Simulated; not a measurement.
# Si2S2Hf2, PBE: a self-consistent calculation at fixed positions

Program: an electronic-structure code (development build), plane waves with its own PAW datasets. The cell is strained, with displaced atoms. It was generated, and needn't be a real material.

## Input

Lengths are in Å, energies in eV and positions fractional. Keys for the starting density, mixing and convergence are left out.

```yaml
crystal:
  lattice:
    - [3.524341, 0.010476, 0.11004]
    - [0.010476, 3.376189, 0.033576]
    - [0.250091, 0.07631, 8.049841]
  atoms:
    - { symbol: Si, position: [0.077329, 0.070107, 0.992509] }
    - { symbol: Si, position: [0.49715, 0.60071, 0.986623] }
    - { symbol: S, position: [0.989065, 0.504964, 0.616617] }
    - { symbol: S, position: [0.475932, 0.01163, 0.410923] }
    - { symbol: Hf, position: [0.079994, 0.52713, 0.265396] }
    - { symbol: Hf, position: [0.477975, 0.12196, 0.722432] }
kpoints:
  mp_grid: { grid: [5, 5, 3], shift: [0.0, 0.5, 0.5] }
magnetization:
  spin_polarized: false
scf:
  occupations: { method: gaussian, width: 0.0499 }
  lower_state_search: "off"
hamiltonian:
  pseudopotentials: { kind: paw }
  xc: pbe
basis:
  ecutwfc: 420
```

## Result

- Free energy: -34522.7629 eV per cell, -5753.7938 eV per atom (its zero depends on the PAW datasets)
- Energy extrapolated to zero smearing: -34522.7629 eV per cell
- Valence electrons: 72
- k-points at the start of the run: 38
- Spin: not polarised

Electrons near each atom are the smooth valence density's integral over a sphere (radii in Å: Si 1.40, S 1.32, Hf 1.40). The spheres may overlap, only waves up to 11 Å⁻¹ are summed, and the values aren't ionic charges.

| Atom | Electrons |
|---|---|
| Si 1 | 3.94 |
| Si 2 | 3.92 |
| S 3 | 5.71 |
| S 4 | 5.57 |
| Hf 5 | 24.07 |
| Hf 6 | 24.44 |

Long-wave Fourier components of the smooth valence density, as the integral over the cell of the density times exp(-iG·r), in electrons:

| h k l | d, Å | Re | Im |
|---|---|---|---|
| 0 0 1 | 8.037 | -8.26 | 0.94 |
| 0 0 2 | 4.019 | -33.1 | -2.85 |
| 1 0 0 | 3.519 | -2.41 | -13.0 |
| 0 1 0 | 3.376 | -4.78 | -9.74 |
| 1 0 1 | 3.300 | -5.00 | -29.8 |
| 1 0 -1 | 3.152 | 8.19 | 30.6 |
| 0 1 1 | 3.134 | 14.4 | 29.0 |
| 0 1 -1 | 3.091 | -15.6 | -24.4 |
| 1 0 2 | 2.733 | 1.68 | 13.1 |
| 0 0 3 | 2.679 | 15.4 | 1.27 |
| 0 1 2 | 2.610 | 1.15 | 4.77 |
| 1 0 -2 | 2.570 | -0.76 | 4.82 |
| 0 1 -2 | 2.561 | 9.23 | 10.7 |
| 1 1 0 | 2.442 | -26.3 | 17.1 |

This state isn't known to be the ground state.
